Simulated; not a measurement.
# Pb5S4PCl2, a composed functional: a self-consistent calculation at fixed positions

Program: an electronic-structure code (development build), plane waves with its own PAW datasets. The cell is a known structure type with other elements put in, then strained and with its atoms displaced. It was generated, and needn't be a real material.

## Input

Lengths are in Å, energies in eV and positions fractional. Keys for the starting density, mixing and convergence are left out.

```yaml
crystal:
  lattice:
    - [-7.902064, -0.014856, 0.01156]
    - [-0.009789, -0.003553, 6.689328]
    - [0.006258, 5.958036, 3.341515]
  atoms:
    - { symbol: Pb, position: [0.504732, 0.401415, 0.995818] }
    - { symbol: Pb, position: [0.779844, 0.685184, 0.372333] }
    - { symbol: Pb, position: [0.214556, 0.073118, 0.612886] }
    - { symbol: Pb, position: [0.215385, 0.683634, 0.379383] }
    - { symbol: Pb, position: [0.779776, 0.062442, 0.623484] }
    - { symbol: S, position: [0.99975, 0.411724, 0.704193] }
    - { symbol: S, position: [0.006388, 0.117926, 0.288064] }
    - { symbol: P, position: [0.002855, 0.462819, 0.997702] }
    - { symbol: S, position: [0.218629, 0.653365, 0.991266] }
    - { symbol: S, position: [0.776497, 0.645309, 0.996607] }
    - { symbol: Cl, position: [0.501282, 0.933584, 0.344831] }
    - { symbol: Cl, position: [0.497545, 0.290574, 0.656964] }
kpoints:
  mp_grid: { grid: [3, 3, 3], shift: [0.5, 0.5, 0.0] }
magnetization:
  spin_polarized: false
scf:
  occupations: { method: gaussian, width: 0.1573 }
  lower_state_search: "off"
hamiltonian:
  pseudopotentials: { kind: paw }
  xc:
    exchange: { pbe: { weight: 1.0, kappa: 0.619, mu: 0.2497 } }
    correlation: pbe
basis:
  ecutwfc: 420
```

## Result

- Free energy: -66279.1524 eV per cell, -5523.2627 eV per atom (its zero depends on the PAW datasets)
- Energy extrapolated to zero smearing: -66279.1068 eV per cell
- Valence electrons: 113
- k-points at the start of the run: 14
- Spin: not polarised

Electrons near each atom are the smooth valence density's integral over a sphere (radii in Å: Pb 1.40, S 1.32, P 1.39, Cl 1.28). The spheres may overlap, only waves up to 11 Å⁻¹ are summed, and the values aren't ionic charges.

| Atom | Electrons |
|---|---|
| Pb 1 | 11.91 |
| Pb 2 | 11.98 |
| Pb 3 | 11.99 |
| Pb 4 | 11.98 |
| Pb 5 | 11.96 |
| S 6 | 5.39 |
| S 7 | 5.39 |
| P 8 | 5.04 |
| S 9 | 5.45 |
| S 10 | 5.46 |
| Cl 11 | 6.24 |
| Cl 12 | 6.24 |

Long-wave Fourier components of the smooth valence density, as its integral over the cell times exp(-iG·r), in electrons:

| h k l | d, Å | Re | Im |
|---|---|---|---|
| 1 0 0 | 7.902 | 1.89 | 0.23 |
| 0 0 1 | 5.960 | -17.6 | 0.06 |
| 0 1 0 | 5.836 | -3.61 | 2.74 |
| 0 1 1 | 5.831 | -2.32 | 2.64 |
| 1 0 -1 | 4.767 | -8.07 | 1.36 |
| 1 0 1 | 4.750 | -8.30 | 0.69 |
| 1 1 0 | 4.704 | 2.05 | 6.39 |
| 1 1 1 | 4.693 | 1.92 | 7.22 |
| 1 -1 -1 | 4.690 | 2.30 | -7.30 |
| 1 -1 0 | 4.685 | 3.31 | -6.47 |
| 2 0 0 | 3.951 | -12.6 | -2.21 |
| 0 1 -1 | 3.418 | -40.2 | -9.67 |
| 0 1 2 | 3.414 | -39.8 | -12.1 |
| 0 2 1 | 3.345 | -2.32 | 28.9 |

This state isn't known to be the ground state.
